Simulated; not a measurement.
# In2Nb2O8, PBE: a self-consistent calculation at fixed positions

Program: an electronic-structure code (development build), plane waves with its own PAW datasets. The cell matches entry 1524100 of the Crystallography Open Database, at 1.029 times its volume per atom.

## Input

Lengths are in Å, energies in eV and positions fractional. Keys for the starting density, mixing and convergence are left out.

```yaml
crystal:
  lattice:
    - [5.192983, 0.0, 0.0]
    - [0.0, 5.825852, 0.0]
    - [-0.096268, 0.0, 4.880596]
  atoms:
    - { symbol: In, position: [0.25, 0.3175, 0.5] }
    - { symbol: In, position: [0.75, 0.6825, 0.5] }
    - { symbol: Nb, position: [0.25, 0.8221, 0.0] }
    - { symbol: Nb, position: [0.75, 0.1779, 0.0] }
    - { symbol: O, position: [0.901, 0.382, 0.26] }
    - { symbol: O, position: [0.599, 0.382, 0.74] }
    - { symbol: O, position: [0.099, 0.618, 0.74] }
    - { symbol: O, position: [0.401, 0.618, 0.26] }
    - { symbol: O, position: [0.438, 0.102, 0.217] }
    - { symbol: O, position: [0.062, 0.102, 0.783] }
    - { symbol: O, position: [0.562, 0.898, 0.783] }
    - { symbol: O, position: [0.938, 0.898, 0.217] }
kpoints:
  mp_grid: { grid: [4, 3, 4], shift: [0.0, 0.0, 0.0] }
magnetization:
  spin_polarized: false
scf:
  occupations: { method: fermi_dirac }
  lower_state_search: "off"
hamiltonian:
  pseudopotentials: { kind: paw }
  xc: pbe
basis:
  ecutwfc: 420
```

## Result

- Free energy: -24846.6800 eV per cell, -2070.5567 eV per atom (its zero depends on the PAW datasets)
- Energy extrapolated to zero smearing: -24846.6800 eV per cell
- Valence electrons: 100
- k-points at the start of the run: 20
- Spin: not polarised

Electrons near each atom are the smooth valence density's integral over a sphere (radii in Å: In 1.40, Nb 1.40, O 0.95). The spheres may overlap, only waves up to 11 Å⁻¹ are summed, and the values aren't ionic charges.

| Atom | Electrons |
|---|---|
| In 1 | 11.56 |
| In 2 | 11.56 |
| Nb 3 | 11.96 |
| Nb 4 | 11.96 |
| O 5 | 5.74 |
| O 6 | 5.74 |
| O 7 | 5.74 |
| O 8 | 5.74 |
| O 9 | 5.75 |
| O 10 | 5.75 |
| O 11 | 5.75 |
| O 12 | 5.75 |

Long-wave Fourier components of the smooth valence density, as its integral over the cell times exp(-iG·r), in electrons:

| h k l | d, Å | Re | Im |
|---|---|---|---|
| 0 1 0 | 5.826 | 1.69 | 0.00 |
| 0 0 1 | 4.881 | 2.14 | 0.00 |
| 1 1 0 | 3.876 | 1.99 | 0.00 |
| 1 -1 0 | 3.876 | -1.99 | 0.00 |
| 0 1 1 | 3.741 | 18.5 | 0.00 |
| 0 1 -1 | 3.741 | 18.5 | 0.00 |
| 1 1 -1 | 3.057 | 24.7 | 0.00 |
| 1 -1 -1 | 3.057 | -24.7 | 0.00 |
| 1 1 1 | 3.014 | 24.2 | 0.00 |
| 1 -1 1 | 3.014 | -24.2 | 0.00 |
| 0 2 0 | 2.913 | -11.1 | 0.00 |
| 2 0 0 | 2.596 | -7.63 | 0.00 |
| 1 2 0 | 2.540 | 3.29 | 0.00 |
| 1 -2 0 | 2.540 | -3.29 | 0.00 |

This state isn't known to be the ground state.
